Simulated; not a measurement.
# Pr3Co4Al2C2, r2SCAN: a self-consistent calculation at fixed positions

Program: an electronic-structure code (development build), plane waves with its own PAW datasets. The cell is a crystal's, with a point defect. It was generated, and needn't be a real material.

## Input

Lengths are in Å, energies in eV and positions fractional. Keys for the starting density, mixing and convergence are left out.

```yaml
crystal:
  lattice:
    - [-2.112384, 2.979284, 4.481817]
    - [6.44994, 3.100641, 4.450562]
    - [2.202251, 3.166203, -4.569106]
  atoms:
    - { symbol: Pr, position: [0.846441, 0.343376, 0.812824] }
    - { symbol: Pr, position: [0.361509, 0.833004, 0.81499] }
    - { symbol: Pr, position: [0.650052, 0.147119, 0.187635] }
    - { symbol: Co, position: [0.302955, 0.979956, 0.299365] }
    - { symbol: Co, position: [0.791099, 0.497944, 0.290919] }
    - { symbol: Co, position: [0.711213, 0.008885, 0.698377] }
    - { symbol: Co, position: [0.192696, 0.504307, 0.706471] }
    - { symbol: Al, position: [0.246581, 0.244069, 0.507897] }
    - { symbol: Al, position: [0.746722, 0.752947, 0.496207] }
    - { symbol: C, position: [0.011251, 0.002605, 0.001234] }
    - { symbol: C, position: [0.503886, 0.502293, 0.995886] }
kpoints:
  mp_grid: { grid: [4, 3, 4], shift: [0.0, 0.0, 0.0] }
magnetization:
  spin_polarized: false
scf:
  occupations: { method: fermi_dirac }
  lower_state_search: standard
hamiltonian:
  pseudopotentials: { kind: paw }
  xc: r2scan
basis:
  ecutwfc: 500
```

## Result

- Free energy: -42951.2848 eV per cell, -3904.6623 eV per atom (its zero depends on the PAW datasets)
- Energy extrapolated to zero smearing: -42950.7271 eV per cell
- Valence electrons: 121
- k-points at the start of the run: 26
- Spin: not polarised

Electrons near each atom are the smooth valence density's integral over a sphere (radii in Å: Pr 1.40, Co 1.39, Al 1.40, C 1.06). The spheres may overlap, only waves up to 11 Å⁻¹ are summed, and the values aren't ionic charges.

| Atom | Electrons |
|---|---|
| Pr 1 | 10.33 |
| Pr 2 | 10.31 |
| Pr 3 | 10.32 |
| Co 4 | 17.15 |
| Co 5 | 17.01 |
| Co 6 | 17.01 |
| Co 7 | 16.94 |
| Al 8 | 2.12 |
| Al 9 | 2.20 |
| C 10 | 3.85 |
| C 11 | 3.83 |

Long-wave Fourier components of the smooth valence density, as its integral over the cell times exp(-iG·r), in electrons:

| h k l | d, Å | Re | Im |
|---|---|---|---|
| 0 1 0 | 7.715 | 6.05 | -7.12 |
| 0 0 1 | 5.146 | -3.41 | 8.43 |
| 1 1 0 | 5.014 | -2.05 | -9.12 |
| 1 0 -1 | 4.941 | -8.68 | -4.36 |
| 0 1 1 | 4.906 | -4.33 | -8.37 |
| 1 0 0 | 4.728 | -5.18 | 8.22 |
| 1 1 -1 | 4.516 | 49.5 | -6.04 |
| 1 -1 -1 | 3.878 | 52.4 | 5.93 |
| 0 2 0 | 3.857 | 50.7 | 7.34 |
| 0 1 -1 | 3.847 | 3.65 | 2.06 |
| 1 2 0 | 3.823 | 11.2 | 2.80 |
| 0 2 1 | 3.559 | -23.1 | -2.00 |
| 1 -1 0 | 3.465 | -31.8 | 1.61 |
| 1 2 -1 | 3.321 | 0.17 | 5.84 |

This state isn't known to be the ground state.
